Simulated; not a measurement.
# LiGa2Pd, a composed functional: a self-consistent calculation at fixed positions

Program: an electronic-structure code (development build), plane waves with its own PAW datasets. The cell is strained, with displaced atoms. It was generated, and needn't be a real material.

## Input

Lengths are in Å, energies in eV and positions fractional. Keys for the starting density, mixing and convergence are left out.

```yaml
crystal:
  lattice:
    - [0.012293, 3.08759, 3.035371]
    - [3.04566, 0.009638, 3.038026]
    - [3.079231, 3.123815, -0.023932]
  atoms:
    - { symbol: Li, position: [0.021618, 0.979388, 0.973113] }
    - { symbol: Ga, position: [0.278664, 0.254931, 0.260841] }
    - { symbol: Ga, position: [0.728569, 0.79982, 0.73741] }
    - { symbol: Pd, position: [0.461157, 0.539115, 0.481563] }
kpoints:
  mp_grid: { grid: [3, 3, 3], shift: [0, 0, 0] }
magnetization:
  spin_polarized: false
scf:
  occupations: { method: fermi_dirac, width: 0.0438 }
hamiltonian:
  pseudopotentials: { kind: paw }
  xc:
    exchange: pbe
    correlation: pbe
    exx: { coeff: 0.41, omega: 0.335 }
basis:
  ecutwfc: 420
```

## Result

The hybrid ran on the mesh above. Its free energy and density were then corrected to a 5×5×5 mesh, by adding the change that a PBE run showed between the two meshes.

- Free energy: -14751.4690 eV per cell, -3687.8672 eV per atom (its zero depends on the PAW datasets)
- Valence electrons: 47
- k-points at the start of the run: 14
- Spin: not polarised

Electrons near each atom are the smooth valence density's integral over a sphere (radii in Å: Li 1.40, Ga 1.40, Pd 1.40). The spheres may overlap, only waves up to 11 Å⁻¹ are summed, and the values aren't ionic charges.

| Atom | Electrons |
|---|---|
| Li 1 | 3.05 |
| Ga 2 | 12.09 |
| Ga 3 | 12.05 |
| Pd 4 | 17.58 |

Long-wave Fourier components of the smooth valence density, as its integral over the cell times exp(-iG·r), in electrons:

| h k l | d, Å | Re | Im |
|---|---|---|---|
| 0 0 1 | 3.579 | -12.6 | -1.19 |
| 1 1 1 | 3.542 | -9.32 | -1.51 |
| 0 1 0 | 3.527 | -7.99 | 3.01 |
| 1 0 0 | 3.524 | -13.8 | -3.40 |
| 1 0 1 | 3.100 | -4.85 | 4.61 |
| 0 1 1 | 3.056 | -4.46 | 2.08 |
| 1 1 0 | 3.049 | -4.22 | 3.53 |
| 1 1 2 | 2.193 | 24.0 | -0.27 |
| 0 1 -1 | 2.183 | 23.6 | -5.57 |
| 1 0 -1 | 2.166 | 24.3 | 0.18 |
| 2 1 1 | 2.164 | 23.2 | -0.08 |
| 1 -1 0 | 2.160 | 22.6 | 5.55 |
| 1 2 1 | 2.151 | 23.2 | -5.80 |
| 1 0 2 | 1.878 | -0.50 | -2.83 |

This state isn't known to be the ground state.
